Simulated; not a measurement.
# Ga9Rb3, PBE: a self-consistent calculation at fixed positions

Program: an electronic-structure code (development build), plane waves with its own PAW datasets. The cell is a known structure type with other elements put in, at an estimated volume. It was generated, and needn't be a real material.

## Input

Lengths are in Å, energies in eV and positions fractional. Keys for the starting density, mixing and convergence are left out.

```yaml
crystal:
  lattice:
    - [0.0, 6.457176, 0.0]
    - [6.457176, 0.0, 0.0]
    - [3.228588, 3.228588, -7.610684]
  atoms:
    - { symbol: Ga, position: [0.3931, 0.6985, 0.2138] }
    - { symbol: Ga, position: [0.3015, 0.6069, 0.7862] }
    - { symbol: Ga, position: [0.3931, 0.0877, 0.2138] }
    - { symbol: Ga, position: [0.9123, 0.6069, 0.7862] }
    - { symbol: Ga, position: [0.2217, 0.428, 0.5566] }
    - { symbol: Ga, position: [0.572, 0.7783, 0.4434] }
    - { symbol: Ga, position: [0.2217, 0.0154, 0.5566] }
    - { symbol: Ga, position: [0.9846, 0.7783, 0.4434] }
    - { symbol: Rb, position: [0.8725, 0.3725, 0.255] }
    - { symbol: Rb, position: [0.6275, 0.1275, 0.745] }
    - { symbol: Rb, position: [0.0, 0.0, 0.0] }
    - { symbol: Ga, position: [0.5, 0.5, 0.0] }
kpoints:
  mp_grid: { grid: [3, 3, 3], shift: [0.0, 0.0, 0.0] }
magnetization:
  spin_polarized: false
scf:
  occupations: { method: fermi_dirac }
  lower_state_search: "off"
hamiltonian:
  pseudopotentials: { kind: paw }
  xc: pbe
basis:
  ecutwfc: 420
```

## Result

- Free energy: -43850.9671 eV per cell, -3654.2473 eV per atom (its zero depends on the PAW datasets)
- Energy extrapolated to zero smearing: -43850.9266 eV per cell
- Valence electrons: 144
- k-points at the start of the run: 6
- Spin: not polarised

Electrons near each atom are the smooth valence density's integral over a sphere (radii in Å: Ga 1.40, Rb 1.40). The spheres may overlap, only waves up to 11 Å⁻¹ are summed, and the values aren't ionic charges.

| Atom | Electrons |
|---|---|
| Ga 1 | 11.99 |
| Ga 2 | 11.99 |
| Ga 3 | 11.99 |
| Ga 4 | 11.99 |
| Ga 5 | 11.89 |
| Ga 6 | 11.89 |
| Ga 7 | 11.89 |
| Ga 8 | 11.89 |
| Rb 9 | 7.50 |
| Rb 10 | 7.50 |
| Rb 11 | 7.46 |
| Ga 12 | 12.05 |

Long-wave Fourier components of the smooth valence density, as its integral over the cell times exp(-iG·r), in electrons:

| h k l | d, Å | Re | Im |
|---|---|---|---|
| 0 0 1 | 7.611 | -15.2 | 0.00 |
| 0 1 0 | 5.944 | -11.5 | 26.1 |
| 0 1 1 | 5.944 | -11.5 | -26.1 |
| 1 0 0 | 5.944 | -11.5 | -26.1 |
| 1 0 1 | 5.944 | -11.5 | 26.1 |
| 1 1 1 | 4.566 | 1.80 | 0.00 |
| 1 -1 0 | 4.566 | 1.80 | 0.00 |
| 0 1 2 | 3.990 | -12.5 | -4.78 |
| 0 1 -1 | 3.990 | -12.5 | 4.78 |
| 1 0 2 | 3.990 | -12.5 | 4.78 |
| 1 0 -1 | 3.990 | -12.5 | -4.78 |
| 1 1 0 | 3.915 | 2.34 | 0.00 |
| 1 1 2 | 3.915 | 2.34 | 0.00 |
| 1 -1 1 | 3.915 | 2.34 | 0.00 |

This state isn't known to be the ground state.
